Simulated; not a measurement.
# F5ReK2, RPBE with spin-orbit coupling: a self-consistent calculation at fixed positions

Program: an electronic-structure code (development build), plane waves with its own PAW datasets. The cell is a crystal's, with a point defect. It was generated, and needn't be a real material.

## Input

Lengths are in Å, energies in eV and positions fractional. Keys for the starting density, mixing and convergence are left out.

```yaml
crystal:
  lattice:
    - [3.100288, 5.120061, 0.225903]
    - [-2.982228, 5.051899, 0.180707]
    - [0.035448, 0.184123, 4.746815]
  atoms:
    - { symbol: F, position: [0.154341, 0.677509, 0.80327] }
    - { symbol: F, position: [0.129026, 0.152398, 0.762583] }
    - { symbol: F, position: [0.650921, 0.176837, 0.799023] }
    - { symbol: F, position: [0.315803, 0.846524, 0.208268] }
    - { symbol: F, position: [0.833675, 0.836106, 0.260512] }
    - { symbol: Re, position: [0.010271, 0.007888, 0.992192], spin: 2, spin_axis: [0.00746, 0.03876, 0.99922] }
    - { symbol: K, position: [0.335842, 0.297123, 0.293252] }
    - { symbol: K, position: [0.636052, 0.668493, 0.721662] }
kpoints:
  mp_grid: { grid: [4, 4, 4], shift: [0.5, 0.5, 0.5] }
magnetization:
  noncollinear: true
  spin_orbit: true
scf:
  occupations: { method: fermi_dirac, width: 0.0699 }
hamiltonian:
  pseudopotentials: { kind: paw_fr }
  xc: rpbe
basis:
  ecutwfc: 420
```

## Result

- Free energy: -18045.9127 eV per cell, -2255.7391 eV per atom (its zero depends on the PAW datasets)
- Energy extrapolated to zero smearing: -18045.9126 eV per cell
- Valence electrons: 68
- k-points at the start of the run: 64
- Spin: spinor wavefunctions
- Total spin moment of the cell: about (-2.5, 2.2, 1.8) μB

Electrons near each atom are the smooth valence density's integral over a sphere (radii in Å: F 0.96, Re 1.40, K 1.40). The spheres may overlap, only waves up to 11 Å⁻¹ are summed, and the values aren't ionic charges. The spin moments are the program's own, under a smooth weight round each atom that overlaps its neighbours', so an atom can show some of a neighbour's spin and they needn't add up to the total.

| Atom | Electrons | Spin moment (x, y, z), μB |
|---|---|---|
| F 1 | 6.75 | -0.22, 0.19, 0.16 |
| F 2 | 6.98 | -0.35, 0.32, 0.24 |
| F 3 | 6.69 | -0.10, 0.08, 0.06 |
| F 4 | 6.75 | -0.15, 0.14, 0.11 |
| F 5 | 6.71 | -0.11, 0.10, 0.07 |
| Re 6 | 14.54 | -1.40, 1.26, 0.98 |
| K 7 | 7.81 | -0.01, 0.01, 0.01 |
| K 8 | 7.81 | -0.01, 0.01, 0.01 |

Long-wave Fourier components of the smooth valence density, as its integral over the cell times exp(-iG·r), in electrons:

| h k l | d, Å | Re | Im |
|---|---|---|---|
| 1 0 0 | 5.267 | 8.58 | -6.49 |
| 0 1 0 | 5.166 | 17.1 | 4.46 |
| 1 1 0 | 5.073 | 9.81 | 2.63 |
| 0 0 1 | 4.735 | 14.1 | 6.52 |
| 1 0 1 | 3.617 | 5.66 | 0.47 |
| 1 1 1 | 3.606 | 19.3 | 6.31 |
| 0 1 1 | 3.541 | 15.4 | -2.98 |
| 0 1 -1 | 3.442 | 6.53 | 4.34 |
| 1 0 -1 | 3.433 | 14.8 | -4.89 |
| 1 1 -1 | 3.334 | 7.53 | -6.35 |
| 1 -1 0 | 3.040 | 12.8 | -2.09 |
| 2 1 0 | 2.984 | 2.11 | -2.48 |
| 1 2 0 | 2.929 | 12.1 | -0.59 |
| 2 0 0 | 2.634 | -5.41 | -7.84 |

This state isn't known to be the ground state.
